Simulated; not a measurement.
# SnTl2As2S6, r2SCAN: a self-consistent calculation at fixed positions

Program: an electronic-structure code (development build), plane waves with its own PAW datasets. The cell is strained, with displaced atoms. It was generated, and needn't be a real material.

## Input

Lengths are in Å, energies in eV and positions fractional. Keys for the starting density, mixing and convergence are left out.

```yaml
crystal:
  lattice:
    - [6.731396, -0.058495, -0.148738]
    - [-3.416356, 6.072774, -0.078988]
    - [-0.159515, -0.189912, 7.024098]
  atoms:
    - { symbol: Sn, position: [0.988134, 0.988418, 0.026538] }
    - { symbol: Tl, position: [0.347631, 0.654946, 0.390599] }
    - { symbol: Tl, position: [0.660312, 0.331093, 0.612064] }
    - { symbol: As, position: [0.33358, 0.653892, 0.915777] }
    - { symbol: As, position: [0.681549, 0.327043, 0.066128] }
    - { symbol: S, position: [0.211694, 0.327409, 0.781382] }
    - { symbol: S, position: [0.665898, 0.883453, 0.784278] }
    - { symbol: S, position: [0.115309, 0.778757, 0.762544] }
    - { symbol: S, position: [0.796719, 0.651505, 0.227024] }
    - { symbol: S, position: [0.328872, 0.118163, 0.233773] }
    - { symbol: S, position: [0.868505, 0.210956, 0.225075] }
kpoints:
  mp_grid: { grid: [3, 3, 3], shift: [0.5, 0.0, 0.0] }
magnetization:
  spin_polarized: false
scf:
  occupations: { method: fermi_dirac }
  lower_state_search: "off"
hamiltonian:
  pseudopotentials: { kind: paw }
  xc: r2scan
basis:
  ecutwfc: 500
```

## Result

- Free energy: -44123.4012 eV per cell, -4011.2183 eV per atom (its zero depends on the PAW datasets)
- Energy extrapolated to zero smearing: -44123.4003 eV per cell
- Valence electrons: 106
- k-points at the start of the run: 14
- Spin: not polarised

Electrons near each atom are the smooth valence density's integral over a sphere (radii in Å: Sn 1.40, Tl 1.40, As 1.40, S 1.32). The spheres may overlap, only waves up to 11 Å⁻¹ are summed, and the values aren't ionic charges.

| Atom | Electrons |
|---|---|
| Sn 1 | 12.24 |
| Tl 2 | 11.13 |
| Tl 3 | 11.15 |
| As 4 | 14.25 |
| As 5 | 14.21 |
| S 6 | 5.36 |
| S 7 | 5.36 |
| S 8 | 5.27 |
| S 9 | 5.36 |
| S 10 | 5.30 |
| S 11 | 5.50 |

Long-wave Fourier components of the smooth valence density, as the integral over the cell of the density times exp(-iG·r), in electrons:

| h k l | d, Å | Re | Im |
|---|---|---|---|
| 0 0 1 | 7.012 | 23.6 | -0.53 |
| 0 1 0 | 6.036 | -9.07 | -0.74 |
| 1 -1 0 | 5.923 | -7.28 | 1.41 |
| 1 0 0 | 5.829 | -7.56 | 1.82 |
| 0 1 -1 | 4.699 | 13.1 | 1.97 |
| 1 0 -1 | 4.633 | 2.67 | 4.66 |
| 1 -1 -1 | 4.556 | 11.2 | 2.77 |
| 1 -1 1 | 4.494 | 0.49 | -0.72 |
| 0 1 1 | 4.459 | 1.77 | -2.72 |
| 1 0 1 | 4.346 | 14.7 | -0.43 |
| 0 0 2 | 3.506 | 5.43 | -1.08 |
| 1 -2 0 | 3.482 | 38.7 | -4.77 |
| 1 1 0 | 3.425 | 38.9 | 2.02 |
| 2 -1 0 | 3.363 | 38.2 | -5.36 |

This state isn't known to be the ground state.
